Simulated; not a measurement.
# Sr2S3Co, r2SCAN0: a self-consistent calculation at fixed positions

Program: an electronic-structure code (development build), plane waves with its own PAW datasets. The cell is a known structure type with other elements put in, at an estimated volume. It was generated, and needn't be a real material.

## Input

Lengths are in Å, energies in eV and positions fractional. Keys for the starting density, mixing and convergence are left out.

```yaml
crystal:
  lattice:
    - [2.76874316, 2.83669847, 0.0]
    - [2.76874316, -2.83669847, 0.0]
    - [1.75223866, 0.0, -12.38940289]
  atoms:
    - { symbol: Sr, position: [0.433, 0.433, 0.728] }
    - { symbol: Sr, position: [0.567, 0.567, 0.272] }
    - { symbol: S, position: [0.0, 0.0, 0.657] }
    - { symbol: S, position: [0.0, 0.0, 0.343] }
    - { symbol: Co, position: [0.0, 0.0, 0.5], spin: 3.0 }
    - { symbol: S, position: [0.5, 0.5, 0.5] }
kpoints:
  mp_grid: { grid: [3, 3, 1], shift: [0, 0, 0] }
magnetization:
  spin_polarized: true
scf:
  occupations: { method: fermi_dirac }
hamiltonian:
  pseudopotentials: { kind: paw }
  xc: r2scan0
basis:
  ecutwfc: 500
```

## Result

The hybrid ran on the mesh above. Its free energy and density were then corrected to a 5×5×2 mesh, by adding the change that an r2SCAN run showed between the two meshes.

- Free energy: -14961.5384 eV per cell, -2493.5897 eV per atom (its zero depends on the PAW datasets)
- Valence electrons: 55
- k-points at the start of the run: 4
- Spin: collinear
- Total spin moment of the cell: about 2.4 μB

Electrons near each atom are the smooth valence density's integral over a sphere (radii in Å: Sr 1.40, S 1.32, Co 1.39). The spheres may overlap, only waves up to 11 Å⁻¹ are summed, and the values aren't ionic charges. The spin moments are the program's own, from other spheres that don't overlap.

| Atom | Electrons | Spin moment, μB |
|---|---|---|
| Sr 1 | 8.08 | 0.01 |
| Sr 2 | 8.08 | 0.01 |
| S 3 | 5.76 | -0.01 |
| S 4 | 5.76 | -0.01 |
| Co 5 | 16.91 | 2.26 |
| S 6 | 5.30 | 0.00 |

Long-wave Fourier components of the smooth valence density, as its integral over the cell times exp(-iG·r), in electrons:

| h k l | d, Å | Re | Im |
|---|---|---|---|
| 0 0 1 | 12.389 | -31.5 | 0.00 |
| 0 0 2 | 6.195 | 1.42 | 0.00 |
| 0 0 3 | 4.130 | -4.64 | 0.00 |
| 0 1 0 | 3.943 | 6.88 | 0.00 |
| 1 0 0 | 3.943 | 6.88 | 0.00 |
| 0 1 1 | 3.871 | -7.90 | 0.00 |
| 1 0 1 | 3.871 | -7.90 | 0.00 |
| 0 1 -1 | 3.652 | -16.9 | 0.00 |
| 1 0 -1 | 3.652 | -16.9 | 0.00 |
| 0 1 2 | 3.489 | 15.5 | 0.00 |
| 1 0 2 | 3.489 | 15.5 | 0.00 |
| 0 1 -2 | 3.184 | 17.3 | 0.00 |
| 1 0 -2 | 3.184 | 17.3 | 0.00 |
| 0 0 4 | 3.097 | 19.9 | 0.00 |

This state isn't known to be the ground state. A hybrid can settle in a wrong state on a partly filled d or f shell, so these values are doubtful.
